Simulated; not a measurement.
# ReO5MgSr2, r2SCAN: a self-consistent calculation at fixed positions

Program: an electronic-structure code (development build), plane waves with its own PAW datasets. The cell is a crystal's, with a point defect. It was generated, and needn't be a real material.

## Input

Lengths are in Å, energies in eV and positions fractional. Keys for the starting density, mixing and convergence are left out.

```yaml
crystal:
  lattice:
    - [-0.018631, 5.57592, 0.056655]
    - [5.641853, -0.018631, -0.033653]
    - [2.835543, 2.738355, -3.950631]
  atoms:
    - { symbol: Re, position: [0.980269, 0.986149, 0.0242] }
    - { symbol: O, position: [0.255778, 0.282334, 0.992819] }
    - { symbol: O, position: [0.233587, 0.776118, 0.978598] }
    - { symbol: O, position: [0.831842, 0.76111, 0.940703] }
    - { symbol: Mg, position: [0.478817, 0.487689, 0.961541] }
    - { symbol: O, position: [0.235251, 0.249486, 0.499445] }
    - { symbol: O, position: [0.744869, 0.715902, 0.513366] }
    - { symbol: Sr, position: [0.766987, 0.232202, 0.501028] }
    - { symbol: Sr, position: [0.234762, 0.739418, 0.50054] }
kpoints:
  mp_grid: { grid: [4, 4, 5], shift: [0.0, 0.5, 0.0] }
magnetization:
  spin_polarized: false
scf:
  occupations: { method: fermi_dirac, width: 0.147 }
  lower_state_search: "off"
hamiltonian:
  pseudopotentials: { kind: paw }
  xc: r2scan
basis:
  ecutwfc: 500
```

## Result

- Free energy: -22765.6720 eV per cell, -2529.5191 eV per atom (its zero depends on the PAW datasets)
- Energy extrapolated to zero smearing: -22765.4610 eV per cell
- Valence electrons: 75
- k-points at the start of the run: 40
- Spin: not polarised

Electrons near each atom are the smooth valence density's integral over a sphere (radii in Å: Re 1.40, O 0.95, Mg 1.40, Sr 1.40). The spheres may overlap, only waves up to 11 Å⁻¹ are summed, and the values aren't ionic charges.

| Atom | Electrons |
|---|---|
| Re 1 | 14.26 |
| O 2 | 5.84 |
| O 3 | 5.78 |
| O 4 | 5.77 |
| Mg 5 | 11.09 |
| O 6 | 5.68 |
| O 7 | 5.80 |
| Sr 8 | 8.04 |
| Sr 9 | 8.06 |

Long-wave Fourier components of the smooth valence density, as its integral over the cell times exp(-iG·r), in electrons:

| h k l | d, Å | Re | Im |
|---|---|---|---|
| 0 1 1 | 4.622 | 1.33 | 1.93 |
| 1 0 0 | 4.603 | 7.56 | -5.91 |
| 0 1 0 | 4.570 | 2.11 | 5.49 |
| 1 0 1 | 4.516 | 3.20 | -8.55 |
| 1 -1 0 | 3.978 | 21.1 | -1.12 |
| 0 0 1 | 3.961 | 10.4 | 3.68 |
| 1 1 1 | 3.953 | 10.4 | 6.97 |
| 1 -1 -1 | 2.840 | 17.1 | -3.72 |
| 0 2 1 | 2.821 | 18.2 | 7.21 |
| 1 1 0 | 2.807 | 10.5 | 5.48 |
| 1 1 2 | 2.790 | 8.15 | 4.47 |
| 2 0 1 | 2.788 | 18.3 | 6.06 |
| 1 -1 1 | 2.776 | 18.2 | 0.05 |
| 1 -2 -1 | 2.418 | -2.57 | 6.53 |

This state isn't known to be the ground state.
